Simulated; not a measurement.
# As6Cd6Ca3, a composed functional: a self-consistent calculation at fixed positions

Program: an electronic-structure code (development build), plane waves with its own PAW datasets. The cell is a slab in vacuum. It was generated, and needn't be a real material.

## Input

Lengths are in Å, energies in eV and positions fractional. Keys for the starting density, mixing and convergence are left out.

```yaml
crystal:
  lattice:
    - [4.354289, 0.0, 0.0]
    - [-2.173987, -3.725536, 0.0]
    - [0.0, 0.0, 29.342829]
  atoms:
    - { symbol: As, position: [0.332635, 0.655491, 0.132009] }
    - { symbol: As, position: [0.327635, 0.660235, 0.3699] }
    - { symbol: As, position: [0.342315, 0.668904, 0.614737] }
    - { symbol: As, position: [0.669986, 0.34267, 0.017789] }
    - { symbol: As, position: [0.654879, 0.33799, 0.258717] }
    - { symbol: As, position: [0.655401, 0.320057, 0.501289] }
    - { symbol: Cd, position: [0.34627, 0.670698, 0.22647] }
    - { symbol: Cd, position: [0.327917, 0.663335, 0.46709] }
    - { symbol: Cd, position: [0.31838, 0.655032, 0.707474] }
    - { symbol: Cd, position: [0.661528, 0.326198, 0.161836] }
    - { symbol: Cd, position: [0.657444, 0.322602, 0.405411] }
    - { symbol: Cd, position: [0.646165, 0.327103, 0.645963] }
    - { symbol: Ca, position: [0.997753, 0.978917, 0.071842] }
    - { symbol: Ca, position: [0.989999, 0.983092, 0.312831] }
    - { symbol: Ca, position: [0.989595, 0.978833, 0.555242] }
kpoints:
  mp_grid: { grid: [5, 5, 1], shift: [0.0, 0.5, 0.0] }
magnetization:
  spin_polarized: false
scf:
  occupations: { method: cold, width: 0.0114 }
  lower_state_search: "off"
hamiltonian:
  pseudopotentials: { kind: paw }
  xc: { exchange: r2scan, correlation: pbe }
basis:
  ecutwfc: 500
```

## Result

- Free energy: -84263.0184 eV per cell, -5617.5346 eV per atom (its zero depends on the PAW datasets)
- Energy extrapolated to zero smearing: -84263.0183 eV per cell
- Valence electrons: 240
- k-points at the start of the run: 13
- Spin: not polarised

Electrons near each atom are the smooth valence density's integral over a sphere (radii in Å: As 1.40, Cd 1.40, Ca 1.40). The spheres may overlap, only waves up to 11 Å⁻¹ are summed, and the values aren't ionic charges.

| Atom | Electrons |
|---|---|
| As 1 | 14.22 |
| As 2 | 14.21 |
| As 3 | 14.26 |
| As 4 | 13.75 |
| As 5 | 14.27 |
| As 6 | 14.25 |
| Cd 7 | 18.79 |
| Cd 8 | 18.76 |
| Cd 9 | 18.56 |
| Cd 10 | 18.79 |
| Cd 11 | 18.74 |
| Cd 12 | 18.77 |
| Ca 13 | 8.41 |
| Ca 14 | 8.42 |
| Ca 15 | 8.41 |

Long-wave Fourier components of the smooth valence density, as its integral over the cell times exp(-iG·r), in electrons:

| h k l | d, Å | Re | Im |
|---|---|---|---|
| 0 0 1 | 29.343 | -56.3 | -55.4 |
| 0 0 2 | 14.671 | -3.46 | -49.4 |
| 0 0 3 | 9.781 | 7.83 | -13.9 |
| 0 0 4 | 7.336 | -5.17 | 38.7 |
| 0 0 5 | 5.869 | 7.31 | -26.5 |
| 0 0 6 | 4.891 | 14.9 | -3.28 |
| 0 0 7 | 4.192 | 1.14 | 3.29 |
| 1 0 0 | 3.761 | -64.3 | -1.77 |
| 1 -1 0 | 3.758 | -57.1 | -1.90 |
| 1 0 1 | 3.730 | 27.9 | 23.1 |
| 1 0 -1 | 3.730 | 9.83 | -1.77 |
| 1 -1 1 | 3.728 | 9.68 | 0.52 |
| 1 -1 -1 | 3.728 | 25.1 | -18.8 |
| 0 1 0 | 3.725 | -60.5 | 0.26 |

This state isn't known to be the ground state.
